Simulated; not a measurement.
# CB2TbNi2, a composed functional: a self-consistent calculation at fixed positions

Program: an electronic-structure code (development build), plane waves with its own PAW datasets. The cell is strained, with displaced atoms. It was generated, and needn't be a real material.

## Input

Lengths are in Å, energies in eV and positions fractional. Keys for the starting density, mixing and convergence are left out.

```yaml
crystal:
  lattice:
    - [-0.007838, 3.560814, -0.005147]
    - [3.543612, -0.007838, 0.00139]
    - [1.76584, 1.784068, -5.224526]
  atoms:
    - { symbol: C, position: [0.949088, 0.947217, 0.03432] }
    - { symbol: B, position: [0.089818, 0.082211, 0.735122] }
    - { symbol: B, position: [0.84801, 0.816872, 0.290486] }
    - { symbol: Tb, position: [0.480421, 0.488011, 0.003715] }
    - { symbol: Ni, position: [0.770102, 0.243842, 0.504726] }
    - { symbol: Ni, position: [0.225999, 0.761867, 0.454969] }
kpoints:
  mp_grid: { grid: [5, 5, 4], shift: [0.5, 0.0, 0.0] }
magnetization:
  spin_polarized: false
scf:
  occupations: { method: fermi_dirac, width: 0.0435 }
  lower_state_search: "off"
hamiltonian:
  pseudopotentials: { kind: paw }
  xc: { exchange: { slater: 0.44, rpw86: 0.56 }, correlation: lyp }
basis:
  ecutwfc: 420
```

## Result

- Free energy: -22020.8415 eV per cell, -3670.1402 eV per atom (its zero depends on the PAW datasets)
- Energy extrapolated to zero smearing: -22020.7616 eV per cell
- Valence electrons: 65
- k-points at the start of the run: 51
- Spin: not polarised

Electrons near each atom are the smooth valence density's integral over a sphere (radii in Å: C 1.06, B 1.15, Tb 1.40, Ni 1.38). The spheres may overlap, only waves up to 11 Å⁻¹ are summed, and the values aren't ionic charges.

| Atom | Electrons |
|---|---|
| C 1 | 4.40 |
| B 2 | 3.14 |
| B 3 | 3.96 |
| Tb 4 | 17.04 |
| Ni 5 | 18.17 |
| Ni 6 | 18.20 |

Long-wave Fourier components of the smooth valence density, as its integral over the cell times exp(-iG·r), in electrons:

| h k l | d, Å | Re | Im |
|---|---|---|---|
| 0 0 1 | 5.223 | -13.7 | -5.10 |
| 1 0 1 | 3.373 | -16.4 | -1.97 |
| 1 0 0 | 3.367 | -3.64 | -0.14 |
| 0 1 0 | 3.357 | -6.32 | 0.65 |
| 0 1 1 | 3.355 | -5.11 | 0.43 |
| 0 0 2 | 2.611 | 33.5 | 4.98 |
| 1 -1 0 | 2.517 | -10.2 | -0.55 |
| 1 1 1 | 2.506 | -10.3 | 0.54 |
| 1 0 2 | 2.493 | 0.64 | 1.73 |
| 1 0 -1 | 2.486 | -9.19 | -0.84 |
| 0 1 -1 | 2.485 | -14.9 | 0.17 |
| 0 1 2 | 2.483 | -15.7 | -2.26 |
| 1 -1 1 | 2.270 | 31.5 | 3.21 |
| 1 -1 -1 | 2.265 | 33.3 | -1.12 |

This state isn't known to be the ground state.
